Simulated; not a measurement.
# HgF2, r2SCAN: a self-consistent calculation at fixed positions

Program: an electronic-structure code (development build), plane waves with its own PAW datasets. The cell is a known structure type with other elements put in, then strained and with its atoms displaced. It was generated, and needn't be a real material.

## Input

Lengths are in Å, energies in eV and positions fractional. Keys for the starting density, mixing and convergence are left out.

```yaml
crystal:
  lattice:
    - [2.375638, 2.895237, 0.001795]
    - [2.402028, -2.916846, -0.003832]
    - [1.191876, -0.008825, -3.562116]
  atoms:
    - { symbol: Hg, position: [0.009794, 0.038793, 0.949492] }
    - { symbol: F, position: [0.465355, 0.478528, 0.727952] }
    - { symbol: F, position: [0.515933, 0.54804, 0.26898] }
kpoints:
  mp_grid: { grid: [5, 5, 5], shift: [0.5, 0.0, 0.0] }
magnetization:
  spin_polarized: false
scf:
  occupations: { method: fermi_dirac }
  lower_state_search: "off"
hamiltonian:
  pseudopotentials: { kind: paw }
  xc: r2scan
basis:
  ecutwfc: 500
```

## Result

- Free energy: -15442.1537 eV per cell, -5147.3846 eV per atom (its zero depends on the PAW datasets)
- Energy extrapolated to zero smearing: -15442.1332 eV per cell
- Valence electrons: 34
- k-points at the start of the run: 63
- Spin: not polarised

Electrons near each atom are the smooth valence density's integral over a sphere (radii in Å: Hg 1.40, F 0.96). The spheres may overlap, only waves up to 11 Å⁻¹ are summed, and the values aren't ionic charges.

| Atom | Electrons |
|---|---|
| Hg 1 | 18.43 |
| F 2 | 6.69 |
| F 3 | 6.64 |

Long-wave Fourier components of the smooth valence density, as its integral over the cell times exp(-iG·r), in electrons:

| h k l | d, Å | Re | Im |
|---|---|---|---|
| 0 1 0 | 3.587 | 2.28 | -2.43 |
| 0 0 1 | 3.562 | 11.9 | 4.34 |
| 1 0 0 | 3.559 | 2.48 | -1.53 |
| 0 1 1 | 2.924 | 15.8 | 0.65 |
| 1 -1 0 | 2.906 | 22.4 | 3.70 |
| 1 0 1 | 2.904 | 14.7 | 3.30 |
| 1 1 0 | 2.265 | 17.3 | -3.06 |
| 1 1 1 | 2.265 | 5.12 | 0.20 |
| 0 1 -1 | 2.258 | 7.10 | -4.92 |
| 1 -1 -1 | 2.254 | 7.63 | -1.47 |
| 1 0 -1 | 2.253 | 8.38 | -3.48 |
| 1 -1 1 | 2.249 | 7.60 | 4.36 |
| 0 2 1 | 1.794 | 2.80 | -0.51 |
| 0 2 0 | 1.793 | 11.9 | -4.09 |

This state isn't known to be the ground state.
